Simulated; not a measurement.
# Mg3Sb2, a composed functional: a self-consistent calculation at fixed positions

Program: an electronic-structure code (development build), plane waves with its own PAW datasets. The cell matches entry 1539537 of the Crystallography Open Database, at 1.039 times its volume per atom.

## Input

Lengths are in Å, energies in eV and positions fractional. Keys for the starting density, mixing and convergence are left out.

```yaml
crystal:
  lattice:
    - [4.64086107, 0.0, 0.0]
    - [-2.32043054, 4.0191052, 0.0]
    - [0.0, 0.0, 7.33705753]
  atoms:
    - { symbol: Mg, position: [0.3333, 0.6667, 0.63] }
    - { symbol: Mg, position: [0.6667, 0.3333, 0.37] }
    - { symbol: Sb, position: [0.3333, 0.6667, 0.235] }
    - { symbol: Sb, position: [0.6667, 0.3333, 0.765] }
    - { symbol: Mg, position: [0.0, 0.0, 0.0] }
kpoints:
  mp_grid: { grid: [5, 5, 3], shift: [0.0, 0.0, 0.0] }
magnetization:
  spin_polarized: false
scf:
  occupations: { method: methfessel_paxton, width: 0.2517 }
hamiltonian:
  pseudopotentials: { kind: paw }
  xc:
    exchange: { pbe: { weight: 1.0, kappa: 1.214, mu: 0.2669 } }
    correlation: pbesol
basis:
  ecutwfc: 420
```

## Result

- Free energy: -18891.3342 eV per cell, -3778.2668 eV per atom (its zero depends on the PAW datasets)
- Energy extrapolated to zero smearing: -18891.3355 eV per cell
- Valence electrons: 60
- k-points at the start of the run: 24
- Spin: not polarised

Electrons near each atom are the smooth valence density's integral over a sphere (radii in Å: Mg 1.40, Sb 1.40). The spheres may overlap, only waves up to 11 Å⁻¹ are summed, and the values aren't ionic charges.

| Atom | Electrons |
|---|---|
| Mg 1 | 8.89 |
| Mg 2 | 8.89 |
| Sb 3 | 13.27 |
| Sb 4 | 13.27 |
| Mg 5 | 8.63 |

Long-wave Fourier components of the smooth valence density, as its integral over the cell times exp(-iG·r), in electrons:

| h k l | d, Å | Re | Im |
|---|---|---|---|
| 0 0 1 | 7.337 | -0.87 | 0.00 |
| 1 0 0 | 4.019 | -11.1 | 0.00 |
| 0 1 0 | 4.019 | -11.1 | 0.00 |
| 1 -1 0 | 4.019 | -11.1 | 0.00 |
| 0 0 2 | 3.668 | -13.8 | 0.00 |
| 1 0 1 | 3.525 | 3.76 | 0.00 |
| 1 0 -1 | 3.525 | 19.7 | 0.00 |
| 0 1 1 | 3.525 | 19.7 | 0.00 |
| 0 1 -1 | 3.525 | 3.76 | 0.00 |
| 1 -1 1 | 3.525 | 19.7 | 0.00 |
| 1 -1 -1 | 3.525 | 3.77 | 0.00 |
| 0 1 2 | 2.709 | 29.3 | 0.00 |
| 0 1 -2 | 2.709 | 0.80 | 0.00 |
| 1 0 2 | 2.709 | 0.80 | 0.00 |

This state isn't known to be the ground state.
